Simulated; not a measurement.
# La4Se4, r2SCAN: a self-consistent calculation at fixed positions

Program: an electronic-structure code (development build), plane waves with its own PAW datasets. The cell is strained, with displaced atoms. It was generated, and needn't be a real material.

## Input

Lengths are in Å, energies in eV and positions fractional. Keys for the starting density, mixing and convergence are left out.

```yaml
crystal:
  lattice:
    - [-2.972248, 5.973178, 3.010798]
    - [3.002973, -2.998997, 6.077137]
    - [3.028734, 3.016817, -0.00397]
  atoms:
    - { symbol: La, position: [0.000882, 0.978593, 0.018369] }
    - { symbol: La, position: [0.989576, 0.492727, 0.539532] }
    - { symbol: La, position: [0.486257, 0.730843, 0.793186] }
    - { symbol: La, position: [0.501132, 0.250313, 0.275607] }
    - { symbol: Se, position: [0.239029, 0.323625, 0.922141] }
    - { symbol: Se, position: [0.263836, 0.912895, 0.341099] }
    - { symbol: Se, position: [0.735401, 0.13936, 0.645414] }
    - { symbol: Se, position: [0.767381, 0.647105, 0.098788] }
kpoints:
  mp_grid: { grid: [3, 3, 5], shift: [0.5, 0.0, 0.5] }
magnetization:
  spin_polarized: false
scf:
  occupations: { method: fermi_dirac }
  lower_state_search: "off"
hamiltonian:
  pseudopotentials: { kind: paw }
  xc: r2scan
basis:
  ecutwfc: 500
```

## Result

- Free energy: -46987.6564 eV per cell, -5873.4570 eV per atom (its zero depends on the PAW datasets)
- Energy extrapolated to zero smearing: -46987.5835 eV per cell
- Valence electrons: 108
- k-points at the start of the run: 23
- Spin: not polarised

Electrons near each atom are the smooth valence density's integral over a sphere (radii in Å: La 1.40, Se 1.40). The spheres may overlap, only waves up to 11 Å⁻¹ are summed, and the values aren't ionic charges.

| Atom | Electrons |
|---|---|
| La 1 | 8.32 |
| La 2 | 8.23 |
| La 3 | 8.21 |
| La 4 | 8.29 |
| Se 5 | 15.25 |
| Se 6 | 15.30 |
| Se 7 | 15.24 |
| Se 8 | 15.32 |

Long-wave Fourier components of the smooth valence density, as the integral over the cell of the density times exp(-iG·r), in electrons:

| h k l | d, Å | Re | Im |
|---|---|---|---|
| 0 1 0 | 7.311 | 5.46 | -4.42 |
| 1 0 0 | 6.914 | 0.00 | -0.24 |
| 1 -1 0 | 5.495 | 2.63 | -7.18 |
| 1 1 0 | 4.656 | -7.03 | -3.96 |
| 0 0 1 | 4.089 | 7.87 | -1.45 |
| 1 0 1 | 4.079 | -4.24 | -1.79 |
| 0 2 0 | 3.656 | -7.39 | -2.52 |
| 0 1 1 | 3.645 | 2.42 | 0.42 |
| 1 -1 1 | 3.638 | 5.11 | -2.45 |
| 0 1 -1 | 3.497 | -24.6 | 6.88 |
| 1 1 1 | 3.491 | -27.7 | 0.90 |
| 1 -2 0 | 3.477 | -24.6 | -5.55 |
| 2 0 0 | 3.457 | -27.2 | 2.22 |
| 2 -1 0 | 3.345 | 1.30 | -5.63 |

This state isn't known to be the ground state.
